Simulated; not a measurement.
# Se2Tm2, PBE +U with spin-orbit coupling: a self-consistent calculation at fixed positions

Program: an electronic-structure code (development build), plane waves with its own PAW datasets. The cell is strained, with displaced atoms. It was generated, and needn't be a real material.

## Input

Lengths are in Å, energies in eV and positions fractional. Keys for the starting density, mixing and convergence are left out.

```yaml
crystal:
  lattice:
    - [-2.898143, 0.052914, 2.971473]
    - [2.923531, 0.102765, 2.99686]
    - [0.049851, 5.653949, 0.155679]
  atoms:
    - { symbol: Se, position: [0.018318, 0.02066, 0.006532] }
    - { symbol: Se, position: [0.491172, 0.48607, 0.510909] }
    - { symbol: Tm, position: [0.003776, 0.996708, 0.494556], spin: 2, spin_axis: [0.00881, 0.99958, 0.02752] }
    - { symbol: Tm, position: [0.500361, 0.510462, 0.992426], spin: 2, spin_axis: [0.00881, 0.99958, 0.02752] }
kpoints:
  mp_grid: { grid: [4, 4, 3], shift: [0.5, 0.0, 0.5] }
magnetization:
  noncollinear: true
  spin_orbit: true
scf:
  occupations: { method: fermi_dirac }
hamiltonian:
  pseudopotentials: { kind: paw_fr }
  xc: pbe
  hubbard:
    projectors: all-electron-ortho-atomic
    sites: [{ species: Tm, l: f, u_eff: 5.12 }]
basis:
  ecutwfc: 420
```

## Result

- Free energy: -36798.7859 eV per cell, -9199.6965 eV per atom (its zero depends on the PAW datasets)
- Energy extrapolated to zero smearing: -36798.7830 eV per cell
- Valence electrons: 78
- k-points at the start of the run: 48
- Spin: spinor wavefunctions
- Total spin moment of the cell: about (0.0, -0.1, 0.1) μB

Electrons near each atom are the smooth valence density's integral over a sphere (radii in Å: Se 1.40, Tm 1.40). The spheres may overlap, only waves up to 11 Å⁻¹ are summed, and the values aren't ionic charges. The spin moments are the program's own, under a smooth weight round each atom that overlaps its neighbours', so an atom can show some of a neighbour's spin and they needn't add up to the total.

| Atom | Electrons | Spin moment (x, y, z), μB |
|---|---|---|
| Se 1 | 15.20 | 0.00, 0.00, 0.00 |
| Se 2 | 15.20 | 0.00, 0.00, 0.00 |
| Tm 3 | 20.96 | -0.01, -0.02, 0.04 |
| Tm 4 | 20.97 | 0.01, -0.04, 0.02 |

Eigenvalues of the Hubbard occupation matrices (spin and orbital together):

- Tm 3 4f: 0.00 0.99 0.99 0.99 0.99 0.99 0.99 1.00 1.00 1.00 1.00 1.00 1.00 1.00
- Tm 4 4f: 0.00 0.99 0.99 0.99 0.99 0.99 0.99 1.00 1.00 1.00 1.00 1.00 1.00 1.00

Long-wave Fourier components of the smooth valence density, as the integral over the cell of the density times exp(-iG·r), in electrons:

| h k l | d, Å | Re | Im |
|---|---|---|---|
| 0 0 1 | 5.647 | 0.01 | 0.66 |
| 0 1 0 | 4.181 | -0.02 | -1.24 |
| 1 0 0 | 4.149 | -0.07 | -2.62 |
| 0 1 1 | 3.443 | -10.4 | -2.44 |
| 1 0 1 | 3.384 | -10.4 | -2.95 |
| 1 0 -1 | 3.304 | -10.3 | 2.39 |
| 0 1 -1 | 3.283 | -10.3 | 2.89 |
| 1 1 0 | 2.981 | 53.1 | -2.22 |
| 1 -1 0 | 2.910 | 52.7 | 0.11 |
| 0 0 2 | 2.824 | 51.4 | 0.19 |
| 1 1 1 | 2.696 | -0.38 | -4.38 |
| 1 -1 -1 | 2.605 | 0.03 | 1.56 |
| 1 1 -1 | 2.580 | -0.07 | -5.18 |
| 1 -1 1 | 2.569 | -0.04 | 2.47 |

This state isn't known to be the ground state. An open f shell has many self-consistent states, and a run often ends in a higher one.
